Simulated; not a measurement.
# Sn2ZnNa6, r2SCAN: a self-consistent calculation at fixed positions

Program: an electronic-structure code (development build), plane waves with its own PAW datasets. The cell matches entry 4101591 of the Crystallography Open Database, at 1.029 times its volume per atom.

## Input

Lengths are in Å, energies in eV and positions fractional. Keys for the starting density, mixing and convergence are left out.

```yaml
crystal:
  lattice:
    - [0.0, 5.525608, 0.0]
    - [5.086653, -2.762804, 0.0]
    - [1.320309, 0.0, -9.311901]
  atoms:
    - { symbol: Sn, position: [0.14474, 0.28948, 0.75097] }
    - { symbol: Sn, position: [0.85526, 0.71052, 0.24903] }
    - { symbol: Zn, position: [0.0, 0.0, 0.0] }
    - { symbol: Na, position: [0.4703, 0.9406, 0.7247] }
    - { symbol: Na, position: [0.5297, 0.0594, 0.2753] }
    - { symbol: Na, position: [0.2926, 0.5852, 0.0705] }
    - { symbol: Na, position: [0.7074, 0.4148, 0.9295] }
    - { symbol: Na, position: [0.1736, 0.3472, 0.4092] }
    - { symbol: Na, position: [0.8264, 0.6528, 0.5908] }
kpoints:
  mp_grid: { grid: [4, 4, 2], shift: [0.0, 0.5, 0.0] }
magnetization:
  spin_polarized: false
scf:
  occupations: { method: fermi_dirac, width: 0.0404 }
  lower_state_search: "off"
hamiltonian:
  pseudopotentials: { kind: paw }
  xc: r2scan
basis:
  ecutwfc: 500
```

## Result

- Free energy: -24336.6503 eV per cell, -2704.0723 eV per atom (its zero depends on the PAW datasets)
- Energy extrapolated to zero smearing: -24336.6496 eV per cell
- Valence electrons: 94
- k-points at the start of the run: 12
- Spin: not polarised

Electrons near each atom are the smooth valence density's integral over a sphere (radii in Å: Sn 1.40, Zn 1.40, Na 1.40). The spheres may overlap, only waves up to 11 Å⁻¹ are summed, and the values aren't ionic charges.

| Atom | Electrons |
|---|---|
| Sn 1 | 12.28 |
| Sn 2 | 12.28 |
| Zn 3 | 11.17 |
| Na 4 | 8.22 |
| Na 5 | 8.22 |
| Na 6 | 8.24 |
| Na 7 | 8.24 |
| Na 8 | 8.20 |
| Na 9 | 8.20 |

Long-wave Fourier components of the smooth valence density, as its integral over the cell times exp(-iG·r), in electrons:

| h k l | d, Å | Re | Im |
|---|---|---|---|
| 0 0 1 | 9.312 | 10.0 | 0.00 |
| 0 1 0 | 5.036 | -3.12 | 0.00 |
| 1 0 0 | 4.845 | 12.0 | 0.00 |
| 1 -1 0 | 4.845 | 12.0 | 0.00 |
| 0 1 1 | 4.715 | 16.0 | 0.00 |
| 0 0 2 | 4.656 | -10.6 | 0.00 |
| 1 0 1 | 4.422 | 9.19 | 0.00 |
| 1 -1 -1 | 4.422 | 9.19 | 0.00 |
| 0 1 -1 | 4.191 | -8.42 | 0.00 |
| 1 0 -1 | 4.184 | -3.09 | 0.00 |
| 1 -1 1 | 4.184 | -3.09 | 0.00 |
| 0 1 2 | 3.687 | 8.23 | 0.00 |
| 1 0 2 | 3.476 | 11.5 | 0.00 |
| 1 -1 -2 | 3.476 | 11.5 | 0.00 |

This state isn't known to be the ground state.
